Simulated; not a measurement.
# WEuF2, PBE with spin-orbit coupling: a self-consistent calculation at fixed positions

Program: an electronic-structure code (development build), plane waves with its own PAW datasets. The cell is a known structure type with other elements put in, then strained and with its atoms displaced. It was generated, and needn't be a real material.

## Input

Lengths are in Å, energies in eV and positions fractional. Keys for the starting density, mixing and convergence are left out.

```yaml
crystal:
  lattice:
    - [1.8691, 3.293947, -0.032058]
    - [-1.959717, 3.346264, -0.020562]
    - [0.012185, -2.261025, 6.161913]
  atoms:
    - { symbol: W, position: [0.016581, 0.989537, 0.001084], spin: 1, spin_axis: [0.4935, 0.8697, -0.00846] }
    - { symbol: Eu, position: [0.52316, 0.492174, 0.51466], spin: 7, spin_axis: [0.4935, 0.8697, -0.00846] }
    - { symbol: F, position: [0.068159, 0.113629, 0.326809] }
    - { symbol: F, position: [0.895466, 0.904779, 0.676429] }
kpoints:
  mp_grid: { grid: [6, 5, 3], shift: [0.0, 0.5, 0.0] }
magnetization:
  noncollinear: true
  spin_orbit: true
scf:
  occupations: { method: gaussian, width: 0.1127 }
hamiltonian:
  pseudopotentials: { kind: paw_fr }
  xc: pbe
basis:
  ecutwfc: 420
```

## Result

- Free energy: -20800.7283 eV per cell, -5200.1821 eV per atom (its zero depends on the PAW datasets)
- Energy extrapolated to zero smearing: -20800.7223 eV per cell
- Valence electrons: 45
- k-points at the start of the run: 90
- Spin: spinor wavefunctions
- Total spin moment of the cell: about (-1.2, 4.5, 0.1) μB

Electrons near each atom are the smooth valence density's integral over a sphere (radii in Å: W 1.40, Eu 1.40, F 0.96). The spheres may overlap, only waves up to 11 Å⁻¹ are summed, and the values aren't ionic charges. The spin moments are the program's own, under a smooth weight round each atom that overlaps its neighbours', so an atom can show some of a neighbour's spin and they needn't add up to the total.

| Atom | Electrons | Spin moment (x, y, z), μB |
|---|---|---|
| W 1 | 12.16 | 0.31, -1.33, -0.04 |
| Eu 2 | 14.88 | -1.60, 6.21, 0.15 |
| F 3 | 6.78 | 0.02, -0.09, -0.01 |
| F 4 | 6.80 | 0.02, -0.08, 0.00 |

Long-wave Fourier components of the smooth valence density, as its integral over the cell times exp(-iG·r), in electrons:

| h k l | d, Å | Re | Im |
|---|---|---|---|
| 0 0 1 | 6.144 | -8.31 | 1.31 |
| 0 1 0 | 3.300 | 6.24 | -0.52 |
| 1 1 -1 | 3.275 | 4.75 | 0.30 |
| 1 0 0 | 3.219 | 6.89 | 1.78 |
| 0 1 -1 | 3.156 | 19.7 | 1.92 |
| 1 1 0 | 3.107 | 21.5 | -1.05 |
| 1 0 -1 | 3.101 | 18.2 | -1.17 |
| 0 0 2 | 3.072 | 11.0 | -1.76 |
| 1 1 -2 | 2.713 | 5.39 | -0.14 |
| 0 1 1 | 2.709 | 5.99 | 0.63 |
| 1 0 1 | 2.654 | 6.06 | -3.65 |
| 0 1 -2 | 2.485 | -11.5 | -1.07 |
| 1 0 -2 | 2.465 | -11.2 | -2.02 |
| 1 1 1 | 2.447 | -11.9 | 0.79 |

This state isn't known to be the ground state.
